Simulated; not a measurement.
# Rh3EuGe, a composed functional: a self-consistent calculation at fixed positions

Program: an electronic-structure code (development build), plane waves with its own PAW datasets. The cell is a known structure type with other elements put in, then strained and with its atoms displaced. It was generated, and needn't be a real material.

## Input

Lengths are in Å, energies in eV and positions fractional. Keys for the starting density, mixing and convergence are left out.

```yaml
crystal:
  lattice:
    - [4.502498, -0.038173, 0.031703]
    - [-0.038173, 4.425469, -0.033774]
    - [0.031703, -0.033774, 4.475001]
  atoms:
    - { symbol: Rh, position: [0.02749, 0.507495, 0.502194] }
    - { symbol: Rh, position: [0.505647, 0.01134, 0.501279] }
    - { symbol: Rh, position: [0.467153, 0.490753, 0.016714] }
    - { symbol: Eu, position: [0.984847, 0.006469, 0.005927] }
    - { symbol: Ge, position: [0.480777, 0.494945, 0.50275] }
kpoints:
  mp_grid: { grid: [4, 4, 4], shift: [0.5, 0.5, 0.5] }
magnetization:
  spin_polarized: false
scf:
  occupations: { method: fermi_dirac, width: 0.0305 }
  lower_state_search: "off"
hamiltonian:
  pseudopotentials: { kind: paw }
  xc: { exchange: { rpw86: 0.47, pbe: 0.53 }, correlation: lyp }
basis:
  ecutwfc: 420
```

## Result

- Free energy: -32353.2584 eV per cell, -6470.6517 eV per atom (its zero depends on the PAW datasets)
- Energy extrapolated to zero smearing: -32353.2426 eV per cell
- Valence electrons: 82
- k-points at the start of the run: 32
- Spin: not polarised

Electrons near each atom are the smooth valence density's integral over a sphere (radii in Å: Rh 1.40, Eu 1.40, Ge 1.40). The spheres may overlap, only waves up to 11 Å⁻¹ are summed, and the values aren't ionic charges.

| Atom | Electrons |
|---|---|
| Rh 1 | 16.61 |
| Rh 2 | 16.53 |
| Rh 3 | 16.50 |
| Eu 4 | 14.69 |
| Ge 5 | 14.83 |

Long-wave Fourier components of the smooth valence density, as its integral over the cell times exp(-iG·r), in electrons:

| h k l | d, Å | Re | Im |
|---|---|---|---|
| 1 0 0 | 4.502 | -12.5 | -4.92 |
| 0 0 1 | 4.474 | -12.7 | -1.42 |
| 0 1 0 | 4.425 | -12.6 | -2.02 |
| 1 0 1 | 3.196 | 8.95 | 2.13 |
| 1 -1 0 | 3.183 | 8.59 | 4.96 |
| 0 1 -1 | 3.170 | 8.89 | -1.04 |
| 1 0 -1 | 3.152 | 9.19 | 0.75 |
| 1 1 0 | 3.129 | 8.48 | 8.64 |
| 0 1 1 | 3.123 | 8.65 | 0.12 |
| 1 -1 1 | 2.619 | 27.7 | -0.51 |
| 1 -1 -1 | 2.568 | 26.8 | 2.15 |
| 1 1 -1 | 2.565 | 26.4 | -0.25 |
| 1 1 1 | 2.563 | 26.8 | -2.85 |
| 2 0 0 | 2.251 | 37.2 | 3.11 |

A later search on this cell and these settings reached a state 25 meV per atom lower, so the state above isn't the ground state.
